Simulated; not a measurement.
# Pd3B, HSE06: a self-consistent calculation at fixed positions

Program: an electronic-structure code (development build), plane waves with its own PAW datasets. The cell is a crystal's, with a point defect. It was generated, and needn't be a real material.

## Input

Lengths are in Å, energies in eV and positions fractional. Keys for the starting density, mixing and convergence are left out.

```yaml
crystal:
  lattice:
    - [4.199442, 0.042768, 0.01112]
    - [0.042768, 4.156139, 0.046772]
    - [0.01112, 0.046772, 4.126794]
  atoms:
    - { symbol: Pd, position: [0.989718, 0.50445, 0.512083] }
    - { symbol: Pd, position: [0.501228, 0.994072, 0.494862] }
    - { symbol: Pd, position: [0.509903, 0.493472, 0.990698] }
    - { symbol: B, position: [0.495812, 0.492672, 0.49019] }
kpoints:
  mp_grid: { grid: [3, 3, 3], shift: [0, 0, 0] }
magnetization:
  spin_polarized: false
scf:
  occupations: { method: fermi_dirac }
hamiltonian:
  pseudopotentials: { kind: paw }
  xc: hse06
basis:
  ecutwfc: 420
```

## Result

The hybrid ran on the mesh above. Its free energy and density were then corrected to a 4×4×4 mesh, by adding the change that a PBE run showed between the two meshes.

- Free energy: -21081.4584 eV per cell, -5270.3646 eV per atom (its zero depends on the PAW datasets)
- Valence electrons: 57
- k-points at the start of the run: 14
- Spin: not polarised

Electrons near each atom are the smooth valence density's integral over a sphere (radii in Å: Pd 1.40, B 1.15). The spheres may overlap, only waves up to 11 Å⁻¹ are summed, and the values aren't ionic charges.

| Atom | Electrons |
|---|---|
| Pd 1 | 17.36 |
| Pd 2 | 17.39 |
| Pd 3 | 17.41 |
| B 4 | 3.30 |

Long-wave Fourier components of the smooth valence density, as its integral over the cell times exp(-iG·r), in electrons:

| h k l | d, Å | Re | Im |
|---|---|---|---|
| 1 0 0 | 4.199 | -16.1 | 1.87 |
| 0 1 0 | 4.155 | -16.0 | 0.25 |
| 0 0 1 | 4.126 | -16.0 | 1.32 |
| 1 1 0 | 2.984 | -10.3 | -0.93 |
| 0 1 1 | 2.961 | -10.2 | -3.00 |
| 1 0 1 | 2.950 | -10.2 | 0.54 |
| 1 0 -1 | 2.936 | -9.97 | -0.73 |
| 1 -1 0 | 2.924 | -10.1 | -1.75 |
| 0 1 -1 | 2.895 | -10.1 | 0.67 |
| 1 1 1 | 2.441 | 28.0 | 0.47 |
| 1 -1 -1 | 2.400 | 27.2 | -0.59 |
| 1 1 -1 | 2.396 | 27.3 | 0.28 |
| 1 -1 1 | 2.372 | 27.1 | -0.40 |
| 2 0 0 | 2.099 | 24.3 | -0.04 |

This state isn't known to be the ground state.
